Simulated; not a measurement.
# Te2Se2O2, PBE: a self-consistent calculation at fixed positions

Program: an electronic-structure code (development build), plane waves with its own PAW datasets. The cell is a known structure type with other elements put in, then strained and with its atoms displaced. It was generated, and needn't be a real material.

## Input

Lengths are in Å, energies in eV and positions fractional. Keys for the starting density, mixing and convergence are left out.

```yaml
crystal:
  lattice:
    - [3.962673, 0.015472, -0.013454]
    - [0.015472, 3.947574, -0.005755]
    - [-0.024056, -0.010289, 7.08489]
  atoms:
    - { symbol: Te, position: [0.242204, 0.266962, 0.191299] }
    - { symbol: Te, position: [0.740858, 0.754873, 0.819371] }
    - { symbol: Se, position: [0.257016, 0.247782, 0.637008] }
    - { symbol: Se, position: [0.734608, 0.724171, 0.358887] }
    - { symbol: O, position: [0.761443, 0.23142, 0.012399] }
    - { symbol: O, position: [0.255244, 0.762381, 0.00426] }
kpoints:
  mp_grid: { grid: [5, 5, 3], shift: [0.0, 0.5, 0.0] }
magnetization:
  spin_polarized: false
scf:
  occupations: { method: fermi_dirac }
  lower_state_search: "off"
hamiltonian:
  pseudopotentials: { kind: paw }
  xc: pbe
basis:
  ecutwfc: 420
```

## Result

- Free energy: -26028.8927 eV per cell, -4338.1488 eV per atom (its zero depends on the PAW datasets)
- Energy extrapolated to zero smearing: -26028.8804 eV per cell
- Valence electrons: 76
- k-points at the start of the run: 38
- Spin: not polarised

Electrons near each atom are the smooth valence density's integral over a sphere (radii in Å: Te 1.40, Se 1.40, O 0.95). The spheres may overlap, only waves up to 11 Å⁻¹ are summed, and the values aren't ionic charges.

| Atom | Electrons |
|---|---|
| Te 1 | 13.72 |
| Te 2 | 13.69 |
| Se 3 | 14.81 |
| Se 4 | 14.84 |
| O 5 | 5.54 |
| O 6 | 5.53 |

Long-wave Fourier components of the smooth valence density, as its integral over the cell times exp(-iG·r), in electrons:

| h k l | d, Å | Re | Im |
|---|---|---|---|
| 0 0 1 | 7.085 | 3.42 | -1.21 |
| 1 0 0 | 3.962 | -1.67 | -0.05 |
| 0 1 0 | 3.947 | -1.73 | -0.09 |
| 0 0 2 | 3.542 | -9.17 | -0.14 |
| 1 0 -1 | 3.468 | 1.77 | 1.40 |
| 0 1 -1 | 3.453 | 2.86 | -1.84 |
| 1 0 1 | 3.448 | 0.60 | 0.34 |
| 0 1 1 | 3.444 | 0.67 | 3.86 |
| 1 1 0 | 2.808 | -29.3 | -2.36 |
| 1 -1 0 | 2.786 | 29.4 | 1.40 |
| 1 0 -2 | 2.650 | 31.3 | 1.40 |
| 0 1 -2 | 2.640 | 33.1 | 1.40 |
| 0 1 2 | 2.633 | -29.9 | -0.72 |
| 1 0 2 | 2.632 | -30.3 | -0.89 |

This state isn't known to be the ground state.
